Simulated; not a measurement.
# O8W2CuLi2, PBE: a self-consistent calculation at fixed positions

Program: an electronic-structure code (development build), plane waves with its own PAW datasets. The cell is disordered. It was generated, and needn't be a real material.

## Input

Lengths are in Å, energies in eV and positions fractional. Keys for the starting density, mixing and convergence are left out.

```yaml
crystal:
  lattice:
    - [6.313985, 0.487332, 0.042515]
    - [-0.337924, 5.411516, 0.232901]
    - [-0.294842, -0.635849, 4.228502]
  atoms:
    - { symbol: O, position: [0.370562, 0.242226, 0.036978] }
    - { symbol: O, position: [0.566486, 0.861356, 0.338199] }
    - { symbol: W, position: [0.897351, 0.292504, 0.811839] }
    - { symbol: W, position: [0.536426, 0.66759, 0.818684] }
    - { symbol: Cu, position: [0.02323, 0.829874, 0.985325] }
    - { symbol: O, position: [0.834202, 0.939881, 0.385014] }
    - { symbol: O, position: [0.642673, 0.174349, 0.383671] }
    - { symbol: Li, position: [0.280692, 0.047319, 0.59542] }
    - { symbol: Li, position: [0.303975, 0.582851, 0.281285] }
    - { symbol: O, position: [0.835121, 0.666939, 0.575999] }
    - { symbol: O, position: [0.732594, 0.508122, 0.24091] }
    - { symbol: O, position: [0.055871, 0.765977, 0.480459] }
    - { symbol: O, position: [0.013597, 0.414767, 0.342557] }
kpoints:
  mp_grid: { grid: [3, 4, 4], shift: [0.5, 0.0, 0.5] }
magnetization:
  spin_polarized: false
scf:
  occupations: { method: fermi_dirac }
  lower_state_search: "off"
hamiltonian:
  pseudopotentials: { kind: paw }
  xc: pbe
basis:
  ecutwfc: 420
```

## Result

- Free energy: -32310.9201 eV per cell, -2485.4554 eV per atom (its zero depends on the PAW datasets)
- Energy extrapolated to zero smearing: -32310.7581 eV per cell
- Valence electrons: 101
- k-points at the start of the run: 24
- Spin: not polarised

Electrons near each atom are the smooth valence density's integral over a sphere (radii in Å: O 0.95, W 1.40, Cu 1.40, Li 1.40). The spheres may overlap, only waves up to 11 Å⁻¹ are summed, and the values aren't ionic charges.

| Atom | Electrons |
|---|---|
| O 1 | 5.35 |
| O 2 | 5.49 |
| W 3 | 11.84 |
| W 4 | 11.94 |
| Cu 5 | 18.45 |
| O 6 | 5.50 |
| O 7 | 5.37 |
| Li 8 | 2.88 |
| Li 9 | 3.33 |
| O 10 | 5.62 |
| O 11 | 5.46 |
| O 12 | 5.60 |
| O 13 | 5.48 |

Long-wave Fourier components of the smooth valence density, as its integral over the cell times exp(-iG·r), in electrons:

| h k l | d, Å | Re | Im |
|---|---|---|---|
| 1 0 0 | 6.316 | 17.4 | 17.3 |
| 0 1 0 | 5.399 | -0.91 | 17.8 |
| 0 0 1 | 4.253 | 4.72 | -1.50 |
| 1 1 0 | 4.119 | 3.98 | 2.52 |
| 1 -1 0 | 4.089 | 3.53 | -10.5 |
| 1 0 -1 | 3.652 | 3.99 | -11.8 |
| 0 1 -1 | 3.517 | 2.84 | 4.42 |
| 1 0 1 | 3.415 | 6.26 | -6.45 |
| 0 1 1 | 3.189 | -0.78 | 0.23 |
| 1 1 -1 | 3.161 | -0.88 | -5.24 |
| 2 0 0 | 3.158 | 20.7 | 1.44 |
| 1 -1 1 | 2.992 | 8.87 | -5.06 |
| 1 -1 -1 | 2.905 | 11.7 | -13.7 |
| 1 1 1 | 2.791 | 23.0 | 8.15 |

This state isn't known to be the ground state.
